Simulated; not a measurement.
# LaGe2Co2, r2SCAN with spin-orbit coupling: a self-consistent calculation at fixed positions

Program: an electronic-structure code (development build), plane waves with its own PAW datasets. The cell is a known structure type with other elements put in, at an estimated volume. It was generated, and needn't be a real material.

## Input

Lengths are in Å, energies in eV and positions fractional. Keys for the starting density, mixing and convergence are left out.

```yaml
crystal:
  lattice:
    - [0.0, 4.000251, 0.0]
    - [4.000251, 0.0, 0.0]
    - [2.000126, 2.000126, -5.07848]
  atoms:
    - { symbol: La, position: [0.0, 0.0, 0.0] }
    - { symbol: Ge, position: [0.3725, 0.3725, 0.255] }
    - { symbol: Ge, position: [0.6275, 0.6275, 0.745] }
    - { symbol: Co, position: [0.75, 0.25, 0.5] }
    - { symbol: Co, position: [0.25, 0.75, 0.5] }
kpoints:
  mp_grid: { grid: [5, 5, 4], shift: [0.5, 0.5, 0.0] }
magnetization:
  noncollinear: true
  spin_orbit: true
scf:
  occupations: { method: fermi_dirac }
hamiltonian:
  pseudopotentials: { kind: paw_fr }
  xc: r2scan
basis:
  ecutwfc: 500
```

## Result

- Free energy: -25113.8037 eV per cell, -5022.7607 eV per atom (its zero depends on the PAW datasets)
- Energy extrapolated to zero smearing: -25113.7506 eV per cell
- Valence electrons: 73
- k-points at the start of the run: 33
- Spin: spinor wavefunctions, with every site's spin moment under 0.01 μB

Electrons near each atom are the smooth valence density's integral over a sphere (radii in Å: La 1.40, Ge 1.40, Co 1.39). The spheres may overlap, only waves up to 11 Å⁻¹ are summed, and the values aren't ionic charges.

| Atom | Electrons |
|---|---|
| La 1 | 8.31 |
| Ge 2 | 13.45 |
| Ge 3 | 13.45 |
| Co 4 | 16.90 |
| Co 5 | 16.90 |

Long-wave Fourier components of the smooth valence density, as its integral over the cell times exp(-iG·r), in electrons:

| h k l | d, Å | Re | Im |
|---|---|---|---|
| 0 0 1 | 5.079 | -23.7 | 0.00 |
| 0 1 0 | 3.722 | -9.56 | 0.00 |
| 0 1 1 | 3.722 | -9.56 | 0.00 |
| 1 0 0 | 3.722 | -9.56 | 0.00 |
| 1 0 1 | 3.722 | -9.56 | 0.00 |
| 1 1 1 | 2.829 | -2.26 | 0.00 |
| 1 -1 0 | 2.829 | -2.26 | 0.00 |
| 0 1 2 | 2.584 | 16.1 | 0.00 |
| 0 1 -1 | 2.584 | 16.1 | 0.00 |
| 1 0 2 | 2.584 | 16.1 | 0.00 |
| 1 0 -1 | 2.584 | 16.1 | 0.00 |
| 0 0 2 | 2.539 | 8.09 | 0.00 |
| 1 -1 1 | 2.471 | 24.6 | 0.00 |
| 1 -1 -1 | 2.471 | 24.6 | 0.00 |

This state isn't known to be the ground state.
